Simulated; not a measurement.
# TmH2, PBE +U with spin-orbit coupling: a self-consistent calculation at fixed positions

Program: an electronic-structure code (development build), plane waves with its own PAW datasets. The cell is strained, with displaced atoms. It was generated, and needn't be a real material.

## Input

Lengths are in Å, energies in eV and positions fractional. Keys for the starting density, mixing and convergence are left out.

```yaml
crystal:
  lattice:
    - [0.011204, 2.492213, 2.364619]
    - [2.478062, -0.044154, 2.419977]
    - [2.448191, 2.5177, -0.014283]
  atoms:
    - { symbol: Tm, position: [0.056612, 0.976332, 0.015283], spin: 2, spin_axis: [0.69714, 0.71693, -0.00407] }
    - { symbol: H, position: [0.285243, 0.170843, 0.335237] }
    - { symbol: H, position: [0.800247, 0.684367, 0.764038] }
kpoints:
  mp_grid: { grid: [6, 6, 6], shift: [0.5, 0.0, 0.0] }
magnetization:
  noncollinear: true
  spin_orbit: true
scf:
  occupations: { method: fermi_dirac }
hamiltonian:
  pseudopotentials: { kind: paw_fr }
  xc: pbe
  hubbard:
    sites: [{ species: Tm, l: f, u_eff: 6.6 }]
    projectors: all-electron-ortho-atomic
basis:
  ecutwfc: 420
```

## Result

- Free energy: -12959.1340 eV per cell, -4319.7113 eV per atom (its zero depends on the PAW datasets)
- Energy extrapolated to zero smearing: -12959.1215 eV per cell
- Valence electrons: 25
- k-points at the start of the run: 216
- Spin: spinor wavefunctions
- Total spin moment of the cell: about (1.1, 1.1, 0.0) μB

Electrons near each atom are the smooth valence density's integral over a sphere (radii in Å: Tm 1.40, H 0.66). The spheres may overlap, only waves up to 11 Å⁻¹ are summed, and the values aren't ionic charges. The spin moments are the program's own, under a smooth weight round each atom that overlaps its neighbours', so an atom can show some of a neighbour's spin and they needn't add up to the total.

| Atom | Electrons | Spin moment (x, y, z), μB |
|---|---|---|
| Tm 1 | 20.90 | 1.03, 1.05, -0.01 |
| H 2 | 0.74 | 0.07, 0.07, 0.00 |
| H 3 | 0.73 | 0.07, 0.07, 0.00 |

Eigenvalues of the Hubbard occupation matrices (spin and orbital together):

- Tm 1 4f: 0.02 0.02 1.00 1.00 1.00 1.00 1.00 1.00 1.00 1.00 1.00 1.00 1.00 1.00

Long-wave Fourier components of the smooth valence density, as its integral over the cell times exp(-iG·r), in electrons:

| h k l | d, Å | Re | Im |
|---|---|---|---|
| 0 1 0 | 2.890 | 15.1 | 2.28 |
| 0 0 1 | 2.843 | 14.7 | -1.35 |
| 1 1 1 | 2.823 | 14.5 | -4.49 |
| 1 0 0 | 2.804 | 14.0 | -5.21 |
| 1 0 1 | 2.526 | 11.5 | -5.38 |
| 0 1 1 | 2.457 | 12.4 | 0.54 |
| 1 1 0 | 2.398 | 11.9 | -3.00 |
| 1 -1 0 | 1.768 | 9.38 | -5.39 |
| 0 1 -1 | 1.764 | 10.3 | 2.97 |
| 1 1 2 | 1.755 | 9.82 | -4.18 |
| 1 2 1 | 1.731 | 10.4 | -1.25 |
| 2 1 1 | 1.715 | 8.33 | -6.20 |
| 1 0 -1 | 1.702 | 9.95 | -2.41 |
| 1 -1 1 | 1.530 | 6.73 | -4.56 |

This state isn't known to be the ground state. An open f shell has many self-consistent states, and a run often ends in a higher one.
